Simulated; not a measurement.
# Er4As8, a composed functional: a self-consistent calculation at fixed positions

Program: an electronic-structure code (development build), plane waves with its own PAW datasets. The cell is a known structure type with other elements put in, at an estimated volume. It was generated, and needn't be a real material.

## Input

Lengths are in Å, energies in eV and positions fractional. Keys for the starting density, mixing and convergence are left out.

```yaml
crystal:
  lattice:
    - [6.357588, 0.0, 0.0]
    - [0.0, 6.357588, 0.0]
    - [0.0, 0.0, 6.357588]
  atoms:
    - { symbol: Er, position: [0.0, 0.0, 0.0] }
    - { symbol: Er, position: [0.5, 0.0, 0.5] }
    - { symbol: Er, position: [0.5, 0.5, 0.0] }
    - { symbol: Er, position: [0.0, 0.5, 0.5] }
    - { symbol: As, position: [0.383, 0.383, 0.383] }
    - { symbol: As, position: [0.117, 0.617, 0.883] }
    - { symbol: As, position: [0.883, 0.117, 0.617] }
    - { symbol: As, position: [0.617, 0.883, 0.117] }
    - { symbol: As, position: [0.617, 0.617, 0.617] }
    - { symbol: As, position: [0.883, 0.383, 0.117] }
    - { symbol: As, position: [0.117, 0.883, 0.383] }
    - { symbol: As, position: [0.383, 0.117, 0.883] }
kpoints:
  mp_grid: { grid: [3, 3, 3], shift: [0.5, 0.5, 0.5] }
magnetization:
  spin_polarized: false
scf:
  occupations: { method: fermi_dirac }
  lower_state_search: "off"
hamiltonian:
  pseudopotentials: { kind: paw }
  xc: { exchange: b88, correlation: lyp }
basis:
  ecutwfc: 420
```

## Result

- Free energy: -87370.9621 eV per cell, -7280.9135 eV per atom (its zero depends on the PAW datasets)
- Energy extrapolated to zero smearing: -87370.1103 eV per cell
- Valence electrons: 208
- k-points at the start of the run: 4
- Spin: not polarised

Electrons near each atom are the smooth valence density's integral over a sphere (radii in Å: Er 1.40, As 1.40). The spheres may overlap, only waves up to 11 Å⁻¹ are summed, and the values aren't ionic charges.

| Atom | Electrons |
|---|---|
| Er 1 | 20.38 |
| Er 2 | 20.38 |
| Er 3 | 20.38 |
| Er 4 | 20.38 |
| As 5 | 14.19 |
| As 6 | 14.19 |
| As 7 | 14.19 |
| As 8 | 14.19 |
| As 9 | 14.19 |
| As 10 | 14.19 |
| As 11 | 14.19 |
| As 12 | 14.19 |

Long-wave Fourier components of the smooth valence density, as its integral over the cell times exp(-iG·r), in electrons:

| h k l | d, Å | Re | Im |
|---|---|---|---|
| 1 1 1 | 3.671 | 28.4 | 0.00 |
| 1 1 -1 | 3.671 | 28.4 | 0.00 |
| 1 -1 1 | 3.671 | 28.4 | 0.00 |
| 1 -1 -1 | 3.671 | 28.4 | 0.00 |
| 0 0 2 | 3.179 | 68.7 | 0.00 |
| 0 2 0 | 3.179 | 68.7 | 0.00 |
| 2 0 0 | 3.179 | 68.7 | 0.00 |
| 0 2 1 | 2.843 | 52.0 | 0.00 |
| 0 2 -1 | 2.843 | -52.0 | 0.00 |
| 1 0 2 | 2.843 | 52.0 | 0.00 |
| 1 0 -2 | 2.843 | -52.0 | 0.00 |
| 2 1 0 | 2.843 | 52.0 | 0.00 |
| 2 -1 0 | 2.843 | -52.0 | 0.00 |
| 1 1 2 | 2.595 | -36.0 | 0.00 |

This state isn't known to be the ground state.
